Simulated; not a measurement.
# SrO5FB2Sn, r2SCAN: a self-consistent calculation at fixed positions

Program: an electronic-structure code (development build), plane waves with its own PAW datasets. The cell is a crystal's, with a point defect. It was generated, and needn't be a real material.

## Input

Lengths are in Å, energies in eV and positions fractional. Keys for the starting density, mixing and convergence are left out.

```yaml
crystal:
  lattice:
    - [2.463211, 4.315893, 0.022621]
    - [-2.542263, 4.361534, 0.006692]
    - [-2.497893, 1.4882, 5.720702]
  atoms:
    - { symbol: Sr, position: [0.010264, 0.997067, 0.000186] }
    - { symbol: O, position: [0.468878, 0.204226, 0.739601] }
    - { symbol: O, position: [0.323177, 0.720592, 0.744249] }
    - { symbol: O, position: [0.948965, 0.573486, 0.7567] }
    - { symbol: O, position: [0.51308, 0.799691, 0.259764] }
    - { symbol: O, position: [0.661628, 0.27205, 0.261053] }
    - { symbol: F, position: [0.030093, 0.421151, 0.253659] }
    - { symbol: B, position: [0.265087, 0.490828, 0.779688] }
    - { symbol: B, position: [0.742325, 0.543147, 0.210702] }
    - { symbol: Sn, position: [0.496901, 0.000199, 0.495924] }
kpoints:
  mp_grid: { grid: [4, 5, 3], shift: [0.0, 0.5, 0.0] }
magnetization:
  spin_polarized: false
scf:
  occupations: { method: gaussian, width: 0.0149 }
  lower_state_search: "off"
hamiltonian:
  pseudopotentials: { kind: paw }
  xc: r2scan
total_charge: 1
basis:
  ecutwfc: 500
```

## Result

- Free energy: -13573.3613 eV per cell, -1357.3361 eV per atom (its zero depends on the PAW datasets)
- Energy extrapolated to zero smearing: -13573.3613 eV per cell
- Valence electrons: 66
- k-points at the start of the run: 31
- Spin: not polarised

Electrons near each atom are the smooth valence density's integral over a sphere (radii in Å: Sr 1.40, O 0.95, F 0.96, B 1.15, Sn 1.40). The spheres may overlap, only waves up to 11 Å⁻¹ are summed, and the values aren't ionic charges.

| Atom | Electrons |
|---|---|
| Sr 1 | 7.97 |
| O 2 | 5.81 |
| O 3 | 5.96 |
| O 4 | 5.83 |
| O 5 | 5.87 |
| O 6 | 5.77 |
| F 7 | 6.99 |
| B 8 | 5.53 |
| B 9 | 5.66 |
| Sn 10 | 12.06 |

Long-wave Fourier components of the smooth valence density, as its integral over the cell times exp(-iG·r), in electrons:

| h k l | d, Å | Re | Im |
|---|---|---|---|
| 0 0 1 | 5.724 | -4.07 | -0.88 |
| 0 1 1 | 4.233 | -9.51 | 0.44 |
| 1 1 0 | 4.199 | -9.39 | -0.93 |
| 1 0 0 | 4.181 | -8.47 | -0.86 |
| 0 1 0 | 3.898 | 4.00 | -0.19 |
| 1 1 1 | 3.882 | 3.72 | 0.72 |
| 1 0 -1 | 3.832 | 5.64 | 0.09 |
| 0 1 2 | 3.059 | 22.5 | 0.30 |
| 1 0 1 | 3.052 | 22.7 | -0.47 |
| 1 1 -1 | 3.041 | 22.0 | -1.12 |
| 0 0 2 | 2.862 | -17.1 | 1.14 |
| 0 1 -1 | 2.703 | 0.68 | 0.30 |
| 1 1 2 | 2.702 | 1.69 | -0.40 |
| 1 0 -2 | 2.672 | 0.55 | -0.04 |

This state isn't known to be the ground state.
